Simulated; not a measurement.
# B4Ru6Sm2, r2SCAN: a self-consistent calculation at fixed positions

Program: an electronic-structure code (development build), plane waves with its own PAW datasets. The cell matches entry 1510820 of the Crystallography Open Database, at 0.981 times its volume per atom.

## Input

Lengths are in Å, energies in eV and positions fractional. Keys for the starting density, mixing and convergence are left out.

```yaml
crystal:
  lattice:
    - [5.49976387, 0.0, 2.97738301]
    - [-2.74988194, 4.76293857, 0.0]
    - [5.49976387, 0.0, -2.97738301]
  atoms:
    - { symbol: B, position: [0.16665, 0.6667, 0.16665] }
    - { symbol: B, position: [0.66665, 0.6667, 0.66665] }
    - { symbol: B, position: [0.3333, 0.3333, 0.3333] }
    - { symbol: B, position: [0.8333, 0.3333, 0.8333] }
    - { symbol: Ru, position: [0.0, 0.0, 0.5], spin: 2.0 }
    - { symbol: Ru, position: [0.5, 0.0, 0.0], spin: 2.0 }
    - { symbol: Ru, position: [0.0, 0.5, 0.5], spin: 2.0 }
    - { symbol: Ru, position: [0.5, 0.5, 0.0], spin: 2.0 }
    - { symbol: Ru, position: [0.25, 0.5, 0.75], spin: 2.0 }
    - { symbol: Ru, position: [0.75, 0.5, 0.25], spin: 2.0 }
    - { symbol: Sm, position: [0.0, 0.0, 0.0], spin: 5.0 }
    - { symbol: Sm, position: [0.5, 0.0, 0.5], spin: 5.0 }
kpoints:
  mp_grid: { grid: [4, 4, 4], shift: [0.5, 0.0, 0.5] }
magnetization:
  spin_polarized: true
scf:
  occupations: { method: gaussian, width: 0.2365 }
hamiltonian:
  pseudopotentials: { kind: paw }
  xc: r2scan
basis:
  ecutwfc: 500
```

## Result

- Free energy: -52491.8386 eV per cell, -4374.3199 eV per atom (its zero depends on the PAW datasets)
- Energy extrapolated to zero smearing: -52491.6872 eV per cell
- Valence electrons: 140
- k-points at the start of the run: 22
- Spin: collinear
- Total spin moment of the cell: about 9.4 μB

Electrons near each atom are the smooth valence density's integral over a sphere (radii in Å: B 1.15, Ru 1.40, Sm 1.40). The spheres may overlap, only waves up to 11 Å⁻¹ are summed, and the values aren't ionic charges. The spin moments are the program's own, from other spheres that don't overlap.

| Atom | Electrons | Spin moment, μB |
|---|---|---|
| B 1 | 3.22 | 0.01 |
| B 2 | 3.22 | 0.01 |
| B 3 | 3.22 | 0.01 |
| B 4 | 3.22 | 0.01 |
| Ru 5 | 15.58 | -0.29 |
| Ru 6 | 15.58 | -0.29 |
| Ru 7 | 15.58 | -0.29 |
| Ru 8 | 15.58 | -0.29 |
| Ru 9 | 15.59 | -0.21 |
| Ru 10 | 15.59 | -0.21 |
| Sm 11 | 13.86 | 5.39 |
| Sm 12 | 13.86 | 5.39 |

Long-wave Fourier components of the smooth valence density, as its integral over the cell times exp(-iG·r), in electrons:

| h k l | d, Å | Re | Im |
|---|---|---|---|
| 0 1 0 | 4.763 | -6.06 | 0.00 |
| 1 -1 1 | 4.763 | -6.06 | 0.00 |
| 1 0 1 | 4.763 | -6.05 | 0.00 |
| 1 0 -1 | 2.977 | -34.8 | 0.00 |
| 1 -2 1 | 2.750 | 2.53 | 0.00 |
| 1 1 1 | 2.750 | 2.49 | 0.00 |
| 2 -1 2 | 2.750 | 2.49 | 0.00 |
| 1 1 -1 | 2.525 | 28.4 | 0.00 |
| 1 -1 -1 | 2.525 | 28.4 | 0.00 |
| 0 1 -2 | 2.525 | 28.4 | 0.00 |
| 2 -1 0 | 2.525 | 28.4 | 0.00 |
| 0 0 2 | 2.525 | 28.4 | 0.00 |
| 2 0 0 | 2.525 | 28.4 | 0.00 |
| 0 2 0 | 2.381 | 56.3 | 0.00 |

This state isn't known to be the ground state. An open f shell has many self-consistent states, and a run often ends in a higher one.
